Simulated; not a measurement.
# Cd2Se2Ba2O6NH3, PBEsol: a self-consistent calculation at fixed positions

Program: an electronic-structure code (development build), plane waves with its own PAW datasets. The cell is a stack of two films. It was generated, and needn't be a real material.

## Input

Lengths are in Å, energies in eV and positions fractional. Keys for the starting density, mixing and convergence are left out.

```yaml
crystal:
  lattice:
    - [7.384193, -0.008998, -0.039534]
    - [-0.543147, -4.063149, 0.033117]
    - [-0.049189, -0.071475, 9.257809]
  atoms:
    - { symbol: Cd, position: [0.262882, 0.93762, 0.090619] }
    - { symbol: Cd, position: [0.725701, 0.681276, 0.157527] }
    - { symbol: Se, position: [0.555236, 0.088021, 0.241988] }
    - { symbol: Se, position: [0.018591, 0.819962, 0.307929] }
    - { symbol: Ba, position: [0.089657, 0.194066, 0.47118] }
    - { symbol: Ba, position: [0.592496, 0.188299, 0.653987] }
    - { symbol: O, position: [0.270671, 0.193892, 0.841759] }
    - { symbol: O, position: [0.003226, 0.19587, 0.742722] }
    - { symbol: O, position: [0.000533, 0.192843, 0.941119] }
    - { symbol: "N", position: [0.093611, 0.191993, 0.840487] }
    - { symbol: O, position: [0.316138, 0.691253, 0.594349] }
    - { symbol: O, position: [0.640572, 0.689057, 0.839759] }
    - { symbol: O, position: [0.815735, 0.685669, 0.534742] }
    - { symbol: H, position: [0.243384, 0.693996, 0.668461] }
    - { symbol: H, position: [0.783005, 0.694343, 0.840993] }
    - { symbol: H, position: [0.746054, 0.688352, 0.460929] }
kpoints:
  mp_grid: { grid: [3, 5, 2], shift: [0.5, 0.0, 0.0] }
magnetization:
  spin_polarized: false
scf:
  occupations: { method: fermi_dirac, width: 0.1456 }
  lower_state_search: "off"
hamiltonian:
  pseudopotentials: { kind: paw }
  xc: pbesol
basis:
  ecutwfc: 420
```

## Result

- Free energy: -42727.2842 eV per cell, -2670.4553 eV per atom (its zero depends on the PAW datasets)
- Energy extrapolated to zero smearing: -42727.2758 eV per cell
- Valence electrons: 136
- k-points at the start of the run: 16
- Spin: not polarised

Electrons near each atom are the smooth valence density's integral over a sphere (radii in Å: Cd 1.40, Se 1.40, Ba 1.40, O 0.95, N 1.02, H 0.66). The spheres may overlap, only waves up to 11 Å⁻¹ are summed, and the values aren't ionic charges.

| Atom | Electrons |
|---|---|
| Cd 1 | 18.61 |
| Cd 2 | 18.80 |
| Se 3 | 15.14 |
| Se 4 | 15.59 |
| Ba 5 | 7.82 |
| Ba 6 | 7.36 |
| O 7 | 5.86 |
| O 8 | 6.36 |
| O 9 | 6.21 |
| N 10 | 7.54 |
| O 11 | 5.87 |
| O 12 | 5.67 |
| O 13 | 5.90 |
| H 14 | 1.34 |
| H 15 | 0.88 |
| H 16 | 1.43 |

Long-wave Fourier components of the smooth valence density, as its integral over the cell times exp(-iG·r), in electrons:

| h k l | d, Å | Re | Im |
|---|---|---|---|
| 0 0 1 | 9.257 | 10.7 | -22.4 |
| 1 0 0 | 7.320 | 7.42 | 0.44 |
| 1 0 -1 | 5.766 | -16.2 | -8.50 |
| 1 0 1 | 5.718 | 2.58 | -2.13 |
| 0 0 2 | 4.628 | -20.1 | -16.9 |
| 0 1 0 | 4.064 | 28.1 | 14.0 |
| 1 0 -2 | 3.927 | 4.86 | -36.5 |
| 1 0 2 | 3.897 | 12.5 | 6.48 |
| 1 -1 0 | 3.769 | 15.4 | -21.7 |
| 0 1 1 | 3.742 | 36.1 | -15.1 |
| 0 1 -1 | 3.700 | -15.6 | 15.1 |
| 2 0 0 | 3.660 | -7.18 | -20.8 |
| 1 -1 -1 | 3.513 | 35.6 | -12.5 |
| 1 -1 1 | 3.468 | -22.9 | 1.72 |

This state isn't known to be the ground state.
